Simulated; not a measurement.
# Pd3Gd, PBE: a self-consistent calculation at fixed positions

Program: an electronic-structure code (development build), plane waves with its own PAW datasets. The cell matches entry 1522422 of the Crystallography Open Database, at 0.997 times its volume per atom.

## Input

Lengths are in Å, energies in eV and positions fractional. Keys for the starting density, mixing and convergence are left out.

```yaml
crystal:
  lattice:
    - [4.075975, 0.0, 0.0]
    - [0.0, 4.075975, 0.0]
    - [0.0, 0.0, 4.075975]
  atoms:
    - { symbol: Pd, position: [0.0, 0.5, 0.5] }
    - { symbol: Pd, position: [0.5, 0.0, 0.5] }
    - { symbol: Pd, position: [0.5, 0.5, 0.0] }
    - { symbol: Gd, position: [0.0, 0.0, 0.0] }
kpoints:
  mp_grid: { grid: [5, 5, 5], shift: [0.0, 0.0, 0.0] }
magnetization:
  spin_polarized: false
scf:
  occupations: { method: fermi_dirac }
  lower_state_search: "off"
hamiltonian:
  pseudopotentials: { kind: paw }
  xc: pbe
basis:
  ecutwfc: 420
```

## Result

- Free energy: -30246.6301 eV per cell, -7561.6575 eV per atom (its zero depends on the PAW datasets)
- Energy extrapolated to zero smearing: -30246.1805 eV per cell
- Valence electrons: 72
- k-points at the start of the run: 10
- Spin: not polarised

Electrons near each atom are the smooth valence density's integral over a sphere (radii in Å: Pd 1.40, Gd 1.40). The spheres may overlap, only waves up to 11 Å⁻¹ are summed, and the values aren't ionic charges.

| Atom | Electrons |
|---|---|
| Pd 1 | 17.38 |
| Pd 2 | 17.38 |
| Pd 3 | 17.38 |
| Gd 4 | 16.08 |

Long-wave Fourier components of the smooth valence density, as its integral over the cell times exp(-iG·r), in electrons:

| h k l | d, Å | Re | Im |
|---|---|---|---|
| 0 0 1 | 4.076 | -1.07 | 0.00 |
| 0 1 0 | 4.076 | -1.07 | 0.00 |
| 1 0 0 | 4.076 | -1.07 | 0.00 |
| 0 1 1 | 2.882 | -1.13 | 0.00 |
| 0 1 -1 | 2.882 | -1.13 | 0.00 |
| 1 0 1 | 2.882 | -1.13 | 0.00 |
| 1 0 -1 | 2.882 | -1.13 | 0.00 |
| 1 1 0 | 2.882 | -1.13 | 0.00 |
| 1 -1 0 | 2.882 | -1.13 | 0.00 |
| 1 1 1 | 2.353 | 35.7 | 0.00 |
| 1 1 -1 | 2.353 | 35.7 | 0.00 |
| 1 -1 1 | 2.353 | 35.7 | 0.00 |
| 1 -1 -1 | 2.353 | 35.7 | 0.00 |
| 0 0 2 | 2.038 | 29.6 | 0.00 |

This state isn't known to be the ground state.
